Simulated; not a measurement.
# HgN2Sr2, BLYP: a self-consistent calculation at fixed positions

Program: an electronic-structure code (development build), plane waves with its own PAW datasets. The cell is a known structure type with other elements put in, at an estimated volume. It was generated, and needn't be a real material.

## Input

Lengths are in Å, energies in eV and positions fractional. Keys for the starting density, mixing and convergence are left out.

```yaml
crystal:
  lattice:
    - [0.0, 3.78236, 0.0]
    - [3.78236, 0.0, 0.0]
    - [1.89118, 1.89118, -6.741671]
  atoms:
    - { symbol: Hg, position: [0.0, 0.0, 0.0] }
    - { symbol: "N", position: [0.1399, 0.1399, 0.7202] }
    - { symbol: "N", position: [0.8601, 0.8601, 0.2798] }
    - { symbol: Sr, position: [0.3302, 0.3302, 0.3396] }
    - { symbol: Sr, position: [0.6698, 0.6698, 0.6604] }
kpoints:
  mp_grid: { grid: [5, 5, 3], shift: [0.0, 0.0, 0.5] }
magnetization:
  spin_polarized: false
scf:
  occupations: { method: fermi_dirac, width: 0.057 }
  lower_state_search: "off"
hamiltonian:
  pseudopotentials: { kind: paw }
  xc: blyp
basis:
  ecutwfc: 420
```

## Result

- Free energy: -21726.2147 eV per cell, -4345.2429 eV per atom (its zero depends on the PAW datasets)
- Energy extrapolated to zero smearing: -21726.2145 eV per cell
- Valence electrons: 50
- k-points at the start of the run: 24
- Spin: not polarised

Electrons near each atom are the smooth valence density's integral over a sphere (radii in Å: Hg 1.40, N 1.02, Sr 1.40). The spheres may overlap, only waves up to 11 Å⁻¹ are summed, and the values aren't ionic charges.

| Atom | Electrons |
|---|---|
| Hg 1 | 19.27 |
| N 2 | 4.93 |
| N 3 | 4.93 |
| Sr 4 | 8.15 |
| Sr 5 | 8.15 |

Long-wave Fourier components of the smooth valence density, as its integral over the cell times exp(-iG·r), in electrons:

| h k l | d, Å | Re | Im |
|---|---|---|---|
| 0 0 1 | 6.742 | 7.31 | 0.00 |
| 0 1 0 | 3.642 | 14.0 | 0.00 |
| 0 1 1 | 3.642 | 14.0 | 0.00 |
| 1 0 0 | 3.642 | 14.0 | 0.00 |
| 1 0 1 | 3.642 | 14.0 | 0.00 |
| 0 0 2 | 3.371 | 1.62 | 0.00 |
| 0 1 2 | 2.894 | 15.0 | 0.00 |
| 0 1 -1 | 2.894 | 15.0 | 0.00 |
| 1 0 2 | 2.894 | 15.0 | 0.00 |
| 1 0 -1 | 2.894 | 15.0 | 0.00 |
| 1 1 1 | 2.675 | 25.5 | 0.00 |
| 1 -1 0 | 2.675 | 25.5 | 0.00 |
| 1 1 0 | 2.486 | 5.27 | 0.00 |
| 1 1 2 | 2.486 | 5.27 | 0.00 |

This state isn't known to be the ground state.
